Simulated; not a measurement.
# Hg4O6K4, a composed functional: a self-consistent calculation at fixed positions

Program: an electronic-structure code (development build), plane waves with its own PAW datasets. The cell is a known structure type with other elements put in, at an estimated volume. It was generated, and needn't be a real material.

## Input

Lengths are in Å, energies in eV and positions fractional. Keys for the starting density, mixing and convergence are left out.

```yaml
crystal:
  lattice:
    - [6.383957, 0.0, 0.0]
    - [0.0, 6.688381, 0.0]
    - [-2.872243, 0.0, 5.888979]
  atoms:
    - { symbol: Hg, position: [0.33, 0.1243, 0.0676] }
    - { symbol: Hg, position: [0.67, 0.6243, 0.4324] }
    - { symbol: Hg, position: [0.67, 0.8757, 0.9324] }
    - { symbol: Hg, position: [0.33, 0.3757, 0.5676] }
    - { symbol: O, position: [0.3984, 0.3856, 0.2673] }
    - { symbol: O, position: [0.6016, 0.8856, 0.2327] }
    - { symbol: O, position: [0.6016, 0.6144, 0.7327] }
    - { symbol: O, position: [0.3984, 0.1144, 0.7673] }
    - { symbol: K, position: [0.1809, 0.8502, 0.4224] }
    - { symbol: K, position: [0.8191, 0.3502, 0.0776] }
    - { symbol: K, position: [0.8191, 0.1498, 0.5776] }
    - { symbol: K, position: [0.1809, 0.6498, 0.9224] }
    - { symbol: O, position: [0.0, 0.0, 0.0] }
    - { symbol: O, position: [0.0, 0.5, 0.5] }
kpoints:
  mp_grid: { grid: [3, 3, 3], shift: [0.5, 0.0, 0.5] }
magnetization:
  spin_polarized: false
scf:
  occupations: { method: methfessel_paxton, width: 0.0122 }
  lower_state_search: "off"
hamiltonian:
  pseudopotentials: { kind: paw }
  xc: { exchange: { pbe: 0.87, slater: 0.13 }, correlation: pbe }
basis:
  ecutwfc: 420
```

## Result

- Free energy: -64555.2109 eV per cell, -4611.0865 eV per atom (its zero depends on the PAW datasets)
- Energy extrapolated to zero smearing: -64555.2109 eV per cell
- Valence electrons: 152
- k-points at the start of the run: 10
- Spin: not polarised

Electrons near each atom are the smooth valence density's integral over a sphere (radii in Å: Hg 1.40, O 0.95, K 1.40). The spheres may overlap, only waves up to 11 Å⁻¹ are summed, and the values aren't ionic charges.

| Atom | Electrons |
|---|---|
| Hg 1 | 18.78 |
| Hg 2 | 18.78 |
| Hg 3 | 18.78 |
| Hg 4 | 18.78 |
| O 5 | 5.58 |
| O 6 | 5.58 |
| O 7 | 5.58 |
| O 8 | 5.58 |
| K 9 | 7.88 |
| K 10 | 7.88 |
| K 11 | 7.88 |
| K 12 | 7.88 |
| O 13 | 5.60 |
| O 14 | 5.60 |

Long-wave Fourier components of the smooth valence density, as its integral over the cell times exp(-iG·r), in electrons:

| h k l | d, Å | Re | Im |
|---|---|---|---|
| 1 0 0 | 5.738 | -27.7 | 0.00 |
| 0 1 1 | 4.420 | 39.8 | 0.00 |
| 0 1 -1 | 4.420 | 39.8 | 0.00 |
| 1 1 0 | 4.355 | -27.9 | 0.00 |
| 1 -1 0 | 4.355 | 27.9 | 0.00 |
| 1 1 -1 | 4.240 | -2.65 | 0.00 |
| 1 -1 -1 | 4.240 | -2.65 | 0.00 |
| 0 2 0 | 3.344 | 5.91 | 0.00 |
| 1 0 -2 | 3.265 | 29.0 | 0.00 |
| 1 1 1 | 3.050 | -22.2 | 0.00 |
| 1 -1 1 | 3.050 | -22.2 | 0.00 |
| 0 0 2 | 2.945 | 35.2 | 0.00 |
| 1 1 -2 | 2.934 | -9.83 | 0.00 |
| 1 -1 -2 | 2.934 | 9.83 | 0.00 |

This state isn't known to be the ground state.
